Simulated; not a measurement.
# Te4In2Ag2, LDA with spin-orbit coupling: a self-consistent calculation at fixed positions

Program: an electronic-structure code (development build), plane waves with its own PAW datasets. The cell matches entry 1509413 of the Crystallography Open Database, at 0.980 times its volume per atom.

## Input

Lengths are in Å, energies in eV and positions fractional. Keys for the starting density, mixing and convergence are left out.

```yaml
crystal:
  lattice:
    - [0.0, 6.363642, 0.0]
    - [6.363642, 0.0, 0.0]
    - [3.181821, 3.181821, -6.238475]
  atoms:
    - { symbol: Te, position: [0.375, 0.375, 0.75] }
    - { symbol: Te, position: [0.625, 0.125, 0.25] }
    - { symbol: Te, position: [0.875, 0.875, 0.75] }
    - { symbol: Te, position: [0.125, 0.625, 0.25] }
    - { symbol: In, position: [0.5, 0.5, 0.0] }
    - { symbol: In, position: [0.25, 0.75, 0.5] }
    - { symbol: Ag, position: [0.0, 0.0, 0.0] }
    - { symbol: Ag, position: [0.75, 0.25, 0.5] }
kpoints:
  mp_grid: { grid: [3, 3, 3], shift: [0.0, 0.0, 0.5] }
magnetization:
  noncollinear: true
  spin_orbit: true
scf:
  occupations: { method: gaussian, width: 0.1319 }
hamiltonian:
  pseudopotentials: { kind: paw_fr }
  xc: lda
basis:
  ecutwfc: 420
```

## Result

- Free energy: -53159.6803 eV per cell, -6644.9600 eV per atom (its zero depends on the PAW datasets)
- Energy extrapolated to zero smearing: -53159.6803 eV per cell
- Valence electrons: 128
- k-points at the start of the run: 6
- Spin: spinor wavefunctions, with every site's spin moment under 0.01 μB

Electrons near each atom are the smooth valence density's integral over a sphere (radii in Å: Te 1.40, In 1.40, Ag 1.40). The spheres may overlap, only waves up to 11 Å⁻¹ are summed, and the values aren't ionic charges.

| Atom | Electrons |
|---|---|
| Te 1 | 14.20 |
| Te 2 | 14.20 |
| Te 3 | 14.20 |
| Te 4 | 14.20 |
| In 5 | 11.57 |
| In 6 | 11.57 |
| Ag 7 | 18.12 |
| Ag 8 | 18.12 |

Long-wave Fourier components of the smooth valence density, as its integral over the cell times exp(-iG·r), in electrons:

| h k l | d, Å | Re | Im |
|---|---|---|---|
| 0 1 0 | 5.669 | 5.97 | -5.97 |
| 0 1 1 | 5.669 | 5.97 | 5.97 |
| 1 0 0 | 5.669 | 5.97 | 5.97 |
| 1 0 1 | 5.669 | 5.97 | -5.97 |
| 1 1 0 | 3.650 | 46.0 | 43.7 |
| 1 1 2 | 3.650 | 46.0 | -43.7 |
| 1 -1 1 | 3.650 | 46.0 | 43.7 |
| 1 -1 -1 | 3.650 | 46.0 | -43.7 |
| 0 1 2 | 3.481 | 5.49 | -5.49 |
| 0 1 -1 | 3.481 | 5.49 | 5.49 |
| 1 0 2 | 3.481 | 5.49 | 5.49 |
| 1 0 -1 | 3.481 | 5.49 | -5.49 |
| 0 2 1 | 3.182 | 2.62 | 0.00 |
| 2 0 1 | 3.182 | 2.62 | 0.00 |

This state isn't known to be the ground state.
